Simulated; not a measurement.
# LiN6B3Eu4, PBE: a self-consistent calculation at fixed positions

Program: an electronic-structure code (development build), plane waves with its own PAW datasets. The cell matches entry 8103448 of the Crystallography Open Database, at 0.985 times its volume per atom.

## Input

Lengths are in Å, energies in eV and positions fractional. Keys for the starting density, mixing and convergence are left out.

```yaml
crystal:
  lattice:
    - [-3.694305, 3.694305, 3.694305]
    - [3.694305, -3.694305, 3.694305]
    - [3.694305, 3.694305, -3.694305]
  atoms:
    - { symbol: Li, position: [0.0, 0.0, 0.0] }
    - { symbol: "N", position: [0.0, 0.316, 0.316] }
    - { symbol: "N", position: [0.316, 0.0, 0.316] }
    - { symbol: "N", position: [0.0, 0.684, 0.684] }
    - { symbol: "N", position: [0.684, 0.0, 0.684] }
    - { symbol: "N", position: [0.316, 0.316, 0.0] }
    - { symbol: "N", position: [0.684, 0.684, 0.0] }
    - { symbol: B, position: [0.0, 0.5, 0.5] }
    - { symbol: B, position: [0.5, 0.0, 0.5] }
    - { symbol: B, position: [0.5, 0.5, 0.0] }
    - { symbol: Eu, position: [0.5, 0.5, 0.5] }
    - { symbol: Eu, position: [0.5, 0.0, 0.0] }
    - { symbol: Eu, position: [0.0, 0.0, 0.5] }
    - { symbol: Eu, position: [0.0, 0.5, 0.0] }
kpoints:
  mp_grid: { grid: [4, 4, 4], shift: [0.0, 0.0, 0.0] }
magnetization:
  spin_polarized: false
scf:
  occupations: { method: fermi_dirac }
  lower_state_search: "off"
hamiltonian:
  pseudopotentials: { kind: paw }
  xc: pbe
basis:
  ecutwfc: 420
```

## Result

- Free energy: -38030.8646 eV per cell, -2716.4903 eV per atom (its zero depends on the PAW datasets)
- Energy extrapolated to zero smearing: -38029.2067 eV per cell
- Valence electrons: 110
- k-points at the start of the run: 8
- Spin: not polarised

Electrons near each atom are the smooth valence density's integral over a sphere (radii in Å: Li 1.40, N 1.02, B 1.15, Eu 1.40). The spheres may overlap, only waves up to 11 Å⁻¹ are summed, and the values aren't ionic charges.

| Atom | Electrons |
|---|---|
| Li 1 | 2.85 |
| N 2 | 5.05 |
| N 3 | 5.05 |
| N 4 | 5.05 |
| N 5 | 5.05 |
| N 6 | 5.05 |
| N 7 | 5.05 |
| B 8 | 4.29 |
| B 9 | 4.29 |
| B 10 | 4.29 |
| Eu 11 | 14.77 |
| Eu 12 | 14.77 |
| Eu 13 | 14.77 |
| Eu 14 | 14.77 |

Long-wave Fourier components of the smooth valence density, as its integral over the cell times exp(-iG·r), in electrons:

| h k l | d, Å | Re | Im |
|---|---|---|---|
| 1 0 -1 | 5.224 | 2.01 | 0.00 |
| 1 -1 0 | 5.224 | 2.01 | 0.00 |
| 0 0 1 | 5.224 | 2.01 | 0.00 |
| 0 1 0 | 5.224 | 2.01 | 0.00 |
| 0 1 -1 | 5.224 | 2.01 | 0.00 |
| 1 0 0 | 5.224 | 2.01 | 0.00 |
| 1 -1 -1 | 3.694 | -27.7 | 0.00 |
| 1 1 -1 | 3.694 | -27.7 | 0.00 |
| 1 -1 1 | 3.694 | -27.7 | 0.00 |
| 0 2 -1 | 3.016 | -9.92 | 0.00 |
| 1 0 -2 | 3.016 | -9.92 | 0.00 |
| 1 1 -2 | 3.016 | -9.92 | 0.00 |
| 1 -2 0 | 3.016 | -9.92 | 0.00 |
| 1 -2 1 | 3.016 | -9.92 | 0.00 |

This state isn't known to be the ground state.
